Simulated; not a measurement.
# Ir2O6Na2, PBE: a self-consistent calculation at fixed positions

Program: an electronic-structure code (development build), plane waves with its own PAW datasets. The cell is a known structure type with other elements put in, at an estimated volume. It was generated, and needn't be a real material.

## Input

Lengths are in Å, energies in eV and positions fractional. Keys for the starting density, mixing and convergence are left out.

```yaml
crystal:
  lattice:
    - [0.0, 3.85571375, 3.85571375]
    - [3.85571375, 0.0, 3.85571375]
    - [3.85571375, 3.85571375, 0.0]
  atoms:
    - { symbol: Ir, position: [0.0, 0.0, 0.0], spin: 4.0 }
    - { symbol: Ir, position: [0.5, 0.5, 0.5], spin: 4.0 }
    - { symbol: O, position: [0.75, 0.25, 0.25] }
    - { symbol: O, position: [0.25, 0.75, 0.75] }
    - { symbol: O, position: [0.25, 0.75, 0.25] }
    - { symbol: O, position: [0.75, 0.25, 0.75] }
    - { symbol: O, position: [0.25, 0.25, 0.75] }
    - { symbol: O, position: [0.75, 0.75, 0.25] }
    - { symbol: Na, position: [0.25, 0.25, 0.25] }
    - { symbol: Na, position: [0.75, 0.75, 0.75] }
kpoints:
  mp_grid: { grid: [4, 4, 4], shift: [0.0, 0.0, 0.0] }
magnetization:
  spin_polarized: true
scf:
  occupations: { method: fermi_dirac }
hamiltonian:
  pseudopotentials: { kind: paw }
  xc: pbe
basis:
  ecutwfc: 420
```

## Result

- Free energy: -30242.0212 eV per cell, -3024.2021 eV per atom (its zero depends on the PAW datasets)
- Energy extrapolated to zero smearing: -30241.8938 eV per cell
- Valence electrons: 88
- k-points at the start of the run: 8
- Spin: collinear, with every site's spin moment under 0.01 μB

Electrons near each atom are the smooth valence density's integral over a sphere (radii in Å: Ir 1.40, O 0.95, Na 1.40). The spheres may overlap, only waves up to 11 Å⁻¹ are summed, and the values aren't ionic charges.

| Atom | Electrons |
|---|---|
| Ir 1 | 16.82 |
| Ir 2 | 16.82 |
| O 3 | 5.76 |
| O 4 | 5.76 |
| O 5 | 5.76 |
| O 6 | 5.76 |
| O 7 | 5.76 |
| O 8 | 5.76 |
| Na 9 | 8.23 |
| Na 10 | 8.23 |

Long-wave Fourier components of the smooth valence density, as the integral over the cell of the density times exp(-iG·r), in electrons:

| h k l | d, Å | Re | Im |
|---|---|---|---|
| 0 1 1 | 3.856 | 19.1 | 0.00 |
| 1 0 1 | 3.856 | 19.1 | 0.00 |
| 1 1 0 | 3.856 | 19.1 | 0.00 |
| 0 1 -1 | 2.726 | 21.9 | 0.00 |
| 1 0 -1 | 2.726 | 21.9 | 0.00 |
| 1 1 2 | 2.726 | 21.9 | 0.00 |
| 1 2 1 | 2.726 | 21.9 | 0.00 |
| 1 -1 0 | 2.726 | 21.9 | 0.00 |
| 2 1 1 | 2.726 | 21.9 | 0.00 |
| 0 0 2 | 2.226 | -18.5 | 0.00 |
| 0 2 0 | 2.226 | -18.5 | 0.00 |
| 2 0 0 | 2.226 | -18.5 | 0.00 |
| 2 2 2 | 2.226 | -18.5 | 0.00 |
| 0 2 2 | 1.928 | 38.0 | 0.00 |

This state isn't known to be the ground state.
